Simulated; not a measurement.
# Sb4Rh2, PBE with spin-orbit coupling: a self-consistent calculation at fixed positions

Program: an electronic-structure code (development build), plane waves with its own PAW datasets. The cell is a known structure type with other elements put in, at an estimated volume. It was generated, and needn't be a real material.

## Input

Lengths are in Å, energies in eV and positions fractional. Keys for the starting density, mixing and convergence are left out.

```yaml
crystal:
  lattice:
    - [-3.300187, 3.300187, 2.91199]
    - [3.300187, -3.300187, 2.91199]
    - [3.300187, 3.300187, -2.91199]
  atoms:
    - { symbol: Sb, position: [0.6605, 0.1605, 0.821] }
    - { symbol: Sb, position: [0.1605, 0.3395, 0.5] }
    - { symbol: Sb, position: [0.3395, 0.8395, 0.179] }
    - { symbol: Sb, position: [0.8395, 0.6605, 0.5] }
    - { symbol: Rh, position: [0.25, 0.25, 0.0] }
    - { symbol: Rh, position: [0.75, 0.75, 0.0] }
kpoints:
  mp_grid: { grid: [4, 4, 4], shift: [0.0, 0.0, 0.0] }
magnetization:
  noncollinear: true
  spin_orbit: true
scf:
  occupations: { method: gaussian, width: 0.0118 }
hamiltonian:
  pseudopotentials: { kind: paw_fr }
  xc: pbe
basis:
  ecutwfc: 420
```

## Result

- Free energy: -38758.0306 eV per cell, -6459.6718 eV per atom (its zero depends on the PAW datasets)
- Energy extrapolated to zero smearing: -38758.0304 eV per cell
- Valence electrons: 94
- k-points at the start of the run: 13
- Spin: spinor wavefunctions, with every site's spin moment under 0.01 μB

Electrons near each atom are the smooth valence density's integral over a sphere (radii in Å: Sb 1.40, Rh 1.40). The spheres may overlap, only waves up to 11 Å⁻¹ are summed, and the values aren't ionic charges.

| Atom | Electrons |
|---|---|
| Sb 1 | 13.05 |
| Sb 2 | 13.05 |
| Sb 3 | 13.05 |
| Sb 4 | 13.05 |
| Rh 5 | 16.25 |
| Rh 6 | 16.25 |

Long-wave Fourier components of the smooth valence density, as its integral over the cell times exp(-iG·r), in electrons:

| h k l | d, Å | Re | Im |
|---|---|---|---|
| 0 0 1 | 4.667 | 14.6 | 0.00 |
| 1 -1 0 | 4.667 | 14.6 | 0.00 |
| 1 -1 1 | 3.300 | 6.72 | 0.00 |
| 1 -1 -1 | 3.300 | 6.72 | 0.00 |
| 1 1 -1 | 2.912 | 13.5 | 0.00 |
| 0 1 1 | 2.633 | 24.1 | 0.00 |
| 0 1 -2 | 2.633 | -24.1 | 0.00 |
| 1 0 1 | 2.633 | -24.1 | 0.00 |
| 1 0 -2 | 2.633 | 24.1 | 0.00 |
| 1 -2 0 | 2.633 | -24.1 | 0.00 |
| 1 -2 1 | 2.633 | 24.1 | 0.00 |
| 2 -1 0 | 2.633 | 24.1 | 0.00 |
| 2 -1 -1 | 2.633 | -24.1 | 0.00 |
| 0 2 -1 | 2.470 | -26.1 | 0.00 |

This state isn't known to be the ground state.
